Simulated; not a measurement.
# N4Be4Pd2, PBE +U: a self-consistent calculation at fixed positions

Program: an electronic-structure code (development build), plane waves with its own PAW datasets. The cell is a known structure type with other elements put in, at an estimated volume. It was generated, and needn't be a real material.

## Input

Lengths are in Å, energies in eV and positions fractional. Keys for the starting density, mixing and convergence are left out.

```yaml
crystal:
  lattice:
    - [-2.61621147, 2.61621147, 3.23631262]
    - [2.61621147, -2.61621147, 3.23631262]
    - [2.61621147, 2.61621147, -3.23631262]
  atoms:
    - { symbol: "N", position: [0.3312, 0.8312, 0.1624] }
    - { symbol: "N", position: [0.8312, 0.6688, 0.5] }
    - { symbol: "N", position: [0.6688, 0.1688, 0.8376] }
    - { symbol: "N", position: [0.1688, 0.3312, 0.5] }
    - { symbol: Be, position: [0.8794, 0.3794, 0.2588] }
    - { symbol: Be, position: [0.3794, 0.1206, 0.5] }
    - { symbol: Be, position: [0.1206, 0.6206, 0.7412] }
    - { symbol: Be, position: [0.6206, 0.8794, 0.5] }
    - { symbol: Pd, position: [0.25, 0.25, 0.0] }
    - { symbol: Pd, position: [0.75, 0.75, 0.0] }
kpoints:
  mp_grid: { grid: [5, 5, 5], shift: [0.5, 0.5, 0.5] }
magnetization:
  spin_polarized: true
scf:
  occupations: { method: fermi_dirac, width: 0.0905 }
hamiltonian:
  pseudopotentials: { kind: paw }
  xc: pbe
  hubbard:
    projectors: all-electron-ortho-atomic
    sites:
      - { species: Pd, l: d, u_eff: 0.96 }
      - { species: "N", l: p, u_eff: 0.0 }
    v: [{ species: [Pd, "N"], l: [d, p], v: 0.89, r_cut: 3.036 }]
basis:
  ecutwfc: 420
```

## Result

- Free energy: -15851.2839 eV per cell, -1585.1284 eV per atom (its zero depends on the PAW datasets)
- Energy extrapolated to zero smearing: -15851.2368 eV per cell
- Valence electrons: 64
- k-points at the start of the run: 18
- Spin: collinear, with every site's spin moment under 0.01 μB

Electrons near each atom are the smooth valence density's integral over a sphere (radii in Å: N 1.02, Be 1.31, Pd 1.40). The spheres may overlap, only waves up to 11 Å⁻¹ are summed, and the values aren't ionic charges.

| Atom | Electrons |
|---|---|
| N 1 | 5.12 |
| N 2 | 5.12 |
| N 3 | 5.12 |
| N 4 | 5.12 |
| Be 5 | 4.91 |
| Be 6 | 4.91 |
| Be 7 | 4.91 |
| Be 8 | 4.91 |
| Pd 9 | 17.10 |
| Pd 10 | 17.10 |

Long-wave Fourier components of the smooth valence density, as its integral over the cell times exp(-iG·r), in electrons:

| h k l | d, Å | Re | Im |
|---|---|---|---|
| 0 0 1 | 3.700 | 21.0 | 0.00 |
| 1 -1 0 | 3.700 | 21.0 | 0.00 |
| 1 1 -1 | 3.236 | -6.91 | 0.00 |
| 1 -1 1 | 2.616 | 14.3 | 0.00 |
| 1 -1 -1 | 2.616 | 14.3 | 0.00 |
| 0 2 -1 | 2.436 | -22.7 | 0.00 |
| 1 1 0 | 2.436 | -22.7 | 0.00 |
| 1 1 -2 | 2.436 | -22.7 | 0.00 |
| 2 0 -1 | 2.436 | -22.7 | 0.00 |
| 0 1 1 | 2.201 | 6.72 | 0.00 |
| 0 1 -2 | 2.201 | -6.72 | 0.00 |
| 1 0 1 | 2.201 | -6.72 | 0.00 |
| 1 0 -2 | 2.201 | 6.72 | 0.00 |
| 1 -2 0 | 2.201 | -6.72 | 0.00 |

This state isn't known to be the ground state.
